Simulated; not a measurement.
# H2Y, r2SCAN: a self-consistent calculation at fixed positions

Program: an electronic-structure code (development build), plane waves with its own PAW datasets. The cell is strained, with displaced atoms. It was generated, and needn't be a real material.

## Input

Lengths are in Å, energies in eV and positions fractional. Keys for the starting density, mixing and convergence are left out.

```yaml
crystal:
  lattice:
    - [-0.000624, 2.63951, 2.632666]
    - [2.614489, 0.014281, 2.617761]
    - [2.620793, 2.63091, 0.007977]
  atoms:
    - { symbol: H, position: [0.249593, 0.171838, 0.259337] }
    - { symbol: H, position: [0.755984, 0.761728, 0.69837] }
    - { symbol: "Y", position: [0.978176, 0.028081, 0.00796] }
kpoints:
  mp_grid: { grid: [6, 6, 6], shift: [0.5, 0.0, 0.0] }
magnetization:
  spin_polarized: false
scf:
  occupations: { method: fermi_dirac }
  lower_state_search: "off"
hamiltonian:
  pseudopotentials: { kind: paw }
  xc: r2scan
basis:
  ecutwfc: 500
```

## Result

- Free energy: -3893.7704 eV per cell, -1297.9235 eV per atom (its zero depends on the PAW datasets)
- Energy extrapolated to zero smearing: -3893.7596 eV per cell
- Valence electrons: 13
- k-points at the start of the run: 108
- Spin: not polarised

Electrons near each atom are the smooth valence density's integral over a sphere (radii in Å: H 0.66, Y 1.40). The spheres may overlap, only waves up to 11 Å⁻¹ are summed, and the values aren't ionic charges.

| Atom | Electrons |
|---|---|
| H 1 | 0.71 |
| H 2 | 0.70 |
| Y 3 | 8.87 |

Long-wave Fourier components of the smooth valence density, as the integral over the cell of the density times exp(-iG·r), in electrons:

| h k l | d, Å | Re | Im |
|---|---|---|---|
| 1 0 0 | 3.037 | 5.25 | 0.72 |
| 1 1 1 | 3.036 | 5.07 | -0.52 |
| 0 0 1 | 3.024 | 4.93 | -0.30 |
| 0 1 0 | 3.014 | 5.57 | -0.83 |
| 1 0 1 | 2.628 | 3.11 | 0.23 |
| 1 1 0 | 2.621 | 3.16 | -0.43 |
| 0 1 1 | 2.618 | 3.06 | -1.49 |
| 2 1 1 | 1.864 | 3.31 | 0.40 |
| 1 1 2 | 1.857 | 3.21 | 0.07 |
| 1 0 -1 | 1.855 | 3.25 | 0.32 |
| 1 -1 0 | 1.853 | 3.16 | 0.56 |
| 1 2 1 | 1.850 | 3.05 | -0.21 |
| 0 1 -1 | 1.848 | 3.19 | -0.25 |
| 2 1 2 | 1.588 | 1.52 | -0.01 |

This state isn't known to be the ground state.
